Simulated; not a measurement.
# InNGd3, RPBE +U with spin-orbit coupling: a self-consistent calculation at fixed positions

Program: an electronic-structure code (development build), plane waves with its own PAW datasets. The cell is a known structure type with other elements put in, at an estimated volume. It was generated, and needn't be a real material.

## Input

Lengths are in Å, energies in eV and positions fractional. Keys for the starting density, mixing and convergence are left out.

```yaml
crystal:
  lattice:
    - [4.844406, 0.0, 0.0]
    - [0.0, 4.844406, 0.0]
    - [0.0, 0.0, 4.844406]
  atoms:
    - { symbol: In, position: [0.0, 0.0, 0.0] }
    - { symbol: "N", position: [0.5, 0.5, 0.5] }
    - { symbol: Gd, position: [0.5, 0.5, 0.0], spin: 7, spin_axis: [0.23043, 0.35873, -0.90455] }
    - { symbol: Gd, position: [0.0, 0.5, 0.5], spin: 7, spin_axis: [0.23043, 0.35873, -0.90455] }
    - { symbol: Gd, position: [0.5, 0.0, 0.5], spin: 7, spin_axis: [0.23043, 0.35873, -0.90455] }
kpoints:
  mp_grid: { grid: [4, 4, 4], shift: [0.5, 0.5, 0.5] }
magnetization:
  noncollinear: true
  spin_orbit: true
scf:
  occupations: { method: fermi_dirac }
hamiltonian:
  pseudopotentials: { kind: paw_fr }
  xc: rpbe
  hubbard:
    projectors: all-electron-ortho-atomic
    sites: [{ species: Gd, l: f, u: 2.85, j: 0.45 }]
basis:
  ecutwfc: 420
```

## Result

- Free energy: -34057.9137 eV per cell, -6811.5827 eV per atom (its zero depends on the PAW datasets)
- Energy extrapolated to zero smearing: -34057.8856 eV per cell
- Valence electrons: 72
- k-points at the start of the run: 32
- Spin: spinor wavefunctions
- Total spin moment of the cell: about (5.0, 7.7, -19.4) μB

Electrons near each atom are the smooth valence density's integral over a sphere (radii in Å: In 1.40, N 1.02, Gd 1.40). The spheres may overlap, only waves up to 11 Å⁻¹ are summed, and the values aren't ionic charges. The spin moments are the program's own, under a smooth weight round each atom that overlaps its neighbours', so an atom can show some of a neighbour's spin and they needn't add up to the total.

| Atom | Electrons | Spin moment (x, y, z), μB |
|---|---|---|
| In 1 | 11.55 | -0.01, -0.02, 0.05 |
| N 2 | 4.88 | 0.02, 0.04, -0.09 |
| Gd 3 | 15.80 | 1.54, 2.40, -6.09 |
| Gd 4 | 15.80 | 1.56, 2.41, -6.08 |
| Gd 5 | 15.80 | 1.55, 2.42, -6.08 |

Eigenvalues of the Hubbard occupation matrices (spin and orbital together):

- Gd 3 4f: 0.00 0.00 0.01 0.01 0.01 0.01 0.02 1.00 1.00 1.00 1.00 1.00 1.00 1.00
- Gd 4 4f: 0.00 0.00 0.00 0.01 0.01 0.01 0.02 1.00 1.00 1.00 1.00 1.00 1.00 1.00
- Gd 5 4f: 0.00 0.00 0.00 0.01 0.01 0.01 0.02 1.00 1.00 1.00 1.00 1.00 1.00 1.00

Long-wave Fourier components of the smooth valence density, as its integral over the cell times exp(-iG·r), in electrons:

| h k l | d, Å | Re | Im |
|---|---|---|---|
| 0 0 1 | 4.844 | -8.10 | 0.00 |
| 0 1 0 | 4.844 | -8.10 | 0.00 |
| 1 0 0 | 4.844 | -8.10 | 0.00 |
| 0 1 1 | 3.425 | 0.77 | 0.00 |
| 0 1 -1 | 3.425 | 0.77 | 0.00 |
| 1 0 1 | 3.425 | 0.77 | 0.00 |
| 1 0 -1 | 3.425 | 0.77 | 0.00 |
| 1 1 0 | 3.425 | 0.77 | 0.00 |
| 1 -1 0 | 3.425 | 0.77 | 0.00 |
| 1 1 1 | 2.797 | 33.0 | 0.00 |
| 1 1 -1 | 2.797 | 33.0 | 0.00 |
| 1 -1 1 | 2.797 | 33.0 | 0.00 |
| 1 -1 -1 | 2.797 | 33.0 | 0.00 |
| 0 0 2 | 2.422 | 34.1 | 0.00 |

This state isn't known to be the ground state.
